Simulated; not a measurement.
# Bi2ILu5, PBE: a self-consistent calculation at fixed positions

Program: an electronic-structure code (development build), plane waves with its own PAW datasets. The cell is disordered. It was generated, and needn't be a real material.

## Input

Lengths are in Å, energies in eV and positions fractional. Keys for the starting density, mixing and convergence are left out.

```yaml
crystal:
  lattice:
    - [6.984835, 0.885061, -0.124693]
    - [1.009019, 5.375885, 0.281906]
    - [-0.893358, -0.228689, 6.205362]
  atoms:
    - { symbol: Bi, position: [0.952143, 0.574852, 0.200171] }
    - { symbol: Bi, position: [0.136914, 0.653827, 0.712721] }
    - { symbol: I, position: [0.575664, 0.557897, 0.805782] }
    - { symbol: Lu, position: [0.885655, 0.095722, 0.024623] }
    - { symbol: Lu, position: [0.988648, 0.208649, 0.560696] }
    - { symbol: Lu, position: [0.347411, 0.668189, 0.172522] }
    - { symbol: Lu, position: [0.66822, 0.884558, 0.488506] }
    - { symbol: Lu, position: [0.409085, 0.136509, 0.903024] }
kpoints:
  mp_grid: { grid: [3, 4, 3], shift: [0.0, 0.0, 0.5] }
magnetization:
  spin_polarized: false
scf:
  occupations: { method: fermi_dirac }
  lower_state_search: "off"
hamiltonian:
  pseudopotentials: { kind: paw }
  xc: pbe
basis:
  ecutwfc: 420
```

## Result

- Free energy: -105966.5040 eV per cell, -13245.8130 eV per atom (its zero depends on the PAW datasets)
- Energy extrapolated to zero smearing: -105966.3641 eV per cell
- Valence electrons: 172
- k-points at the start of the run: 19
- Spin: not polarised

Electrons near each atom are the smooth valence density's integral over a sphere (radii in Å: Bi 1.40, I 1.40, Lu 1.40). The spheres may overlap, only waves up to 11 Å⁻¹ are summed, and the values aren't ionic charges.

| Atom | Electrons |
|---|---|
| Bi 1 | 13.09 |
| Bi 2 | 13.08 |
| I 3 | 15.25 |
| Lu 4 | 22.97 |
| Lu 5 | 22.95 |
| Lu 6 | 22.92 |
| Lu 7 | 22.87 |
| Lu 8 | 22.94 |

Long-wave Fourier components of the smooth valence density, as its integral over the cell times exp(-iG·r), in electrons:

| h k l | d, Å | Re | Im |
|---|---|---|---|
| 1 0 0 | 6.611 | 3.97 | 6.37 |
| 0 0 1 | 6.184 | 13.9 | 10.3 |
| 0 1 0 | 5.211 | 12.7 | 3.74 |
| 1 0 -1 | 4.950 | -16.4 | -10.5 |
| 1 1 0 | 4.888 | 9.24 | -3.74 |
| 1 0 1 | 4.179 | -15.7 | -24.5 |
| 0 1 1 | 4.069 | 19.5 | -3.14 |
| 1 1 -1 | 4.005 | 21.4 | 19.5 |
| 0 1 -1 | 3.906 | -24.6 | -15.9 |
| 1 1 1 | 3.684 | 27.5 | 3.91 |
| 1 -1 0 | 3.591 | -3.25 | 44.6 |
| 2 0 0 | 3.305 | 24.4 | 25.9 |
| 2 1 0 | 3.285 | 24.3 | -16.3 |
| 1 -1 -1 | 3.280 | -22.6 | -39.2 |

This state isn't known to be the ground state.
